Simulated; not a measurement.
# La4Ga2Zn10, a composed functional: a self-consistent calculation at fixed positions

Program: an electronic-structure code (development build), plane waves with its own PAW datasets. The cell is a known structure type with other elements put in, then strained and with its atoms displaced. It was generated, and needn't be a real material.

## Input

Lengths are in Å, energies in eV and positions fractional. Keys for the starting density, mixing and convergence are left out.

```yaml
crystal:
  lattice:
    - [4.397697, 0.066432, -0.177373]
    - [2.076166, -8.089198, -0.097434]
    - [0.358471, -0.009573, -9.427302]
  atoms:
    - { symbol: La, position: [0.795188, 0.422261, 0.748738] }
    - { symbol: La, position: [0.180946, 0.596615, 0.238279] }
    - { symbol: La, position: [0.968848, 0.002318, 0.978425] }
    - { symbol: La, position: [0.983226, 0.004509, 0.507707] }
    - { symbol: Ga, position: [0.482179, 0.111834, 0.733467] }
    - { symbol: Ga, position: [0.555423, 0.868613, 0.231723] }
    - { symbol: Zn, position: [0.233847, 0.627705, 0.878082] }
    - { symbol: Zn, position: [0.848767, 0.360855, 0.406319] }
    - { symbol: Zn, position: [0.819305, 0.364199, 0.101525] }
    - { symbol: Zn, position: [0.216892, 0.639198, 0.609835] }
    - { symbol: Zn, position: [0.326155, 0.297363, 0.989657] }
    - { symbol: Zn, position: [0.662604, 0.680762, 0.476938] }
    - { symbol: Zn, position: [0.68635, 0.684856, 0.994864] }
    - { symbol: Zn, position: [0.380471, 0.309261, 0.505565] }
    - { symbol: Zn, position: [0.611729, 0.788209, 0.734935] }
    - { symbol: Zn, position: [0.360638, 0.212161, 0.261045] }
kpoints:
  mp_grid: { grid: [4, 3, 2], shift: [0.5, 0.5, 0.5] }
magnetization:
  spin_polarized: false
scf:
  occupations: { method: fermi_dirac, width: 0.1233 }
  lower_state_search: "off"
hamiltonian:
  pseudopotentials: { kind: paw }
  xc: { exchange: { rpbe: 0.59, rpw86: 0.41 }, correlation: lyp }
basis:
  ecutwfc: 420
```

## Result

- Free energy: -66041.9193 eV per cell, -4127.6200 eV per atom (its zero depends on the PAW datasets)
- Energy extrapolated to zero smearing: -66041.6512 eV per cell
- Valence electrons: 190
- k-points at the start of the run: 12
- Spin: not polarised

Electrons near each atom are the smooth valence density's integral over a sphere (radii in Å: La 1.40, Ga 1.40, Zn 1.40). The spheres may overlap, only waves up to 11 Å⁻¹ are summed, and the values aren't ionic charges.

| Atom | Electrons |
|---|---|
| La 1 | 8.29 |
| La 2 | 8.29 |
| La 3 | 8.21 |
| La 4 | 8.20 |
| Ga 5 | 12.09 |
| Ga 6 | 12.02 |
| Zn 7 | 11.53 |
| Zn 8 | 11.51 |
| Zn 9 | 11.37 |
| Zn 10 | 11.44 |
| Zn 11 | 11.38 |
| Zn 12 | 11.43 |
| Zn 13 | 11.45 |
| Zn 14 | 11.49 |
| Zn 15 | 11.40 |
| Zn 16 | 11.28 |

Long-wave Fourier components of the smooth valence density, as its integral over the cell times exp(-iG·r), in electrons:

| h k l | d, Å | Re | Im |
|---|---|---|---|
| 0 0 1 | 9.405 | -2.00 | 3.74 |
| 0 1 0 | 8.120 | -20.9 | 0.51 |
| 0 1 1 | 6.158 | -14.3 | 2.19 |
| 0 1 -1 | 6.134 | 14.3 | 0.89 |
| 0 0 2 | 4.703 | 7.49 | -1.25 |
| 1 0 0 | 4.267 | -25.4 | 3.09 |
| 1 1 0 | 4.202 | -24.4 | -1.28 |
| 0 1 2 | 4.076 | -15.5 | -9.26 |
| 0 1 -2 | 4.062 | -18.8 | -2.45 |
| 0 2 0 | 4.060 | -32.2 | -3.69 |
| 1 0 1 | 4.001 | 6.51 | -4.91 |
| 1 1 1 | 3.950 | -13.9 | 6.21 |
| 1 0 -1 | 3.780 | -1.47 | 5.11 |
| 1 1 -1 | 3.733 | 9.07 | -7.89 |

This state isn't known to be the ground state.
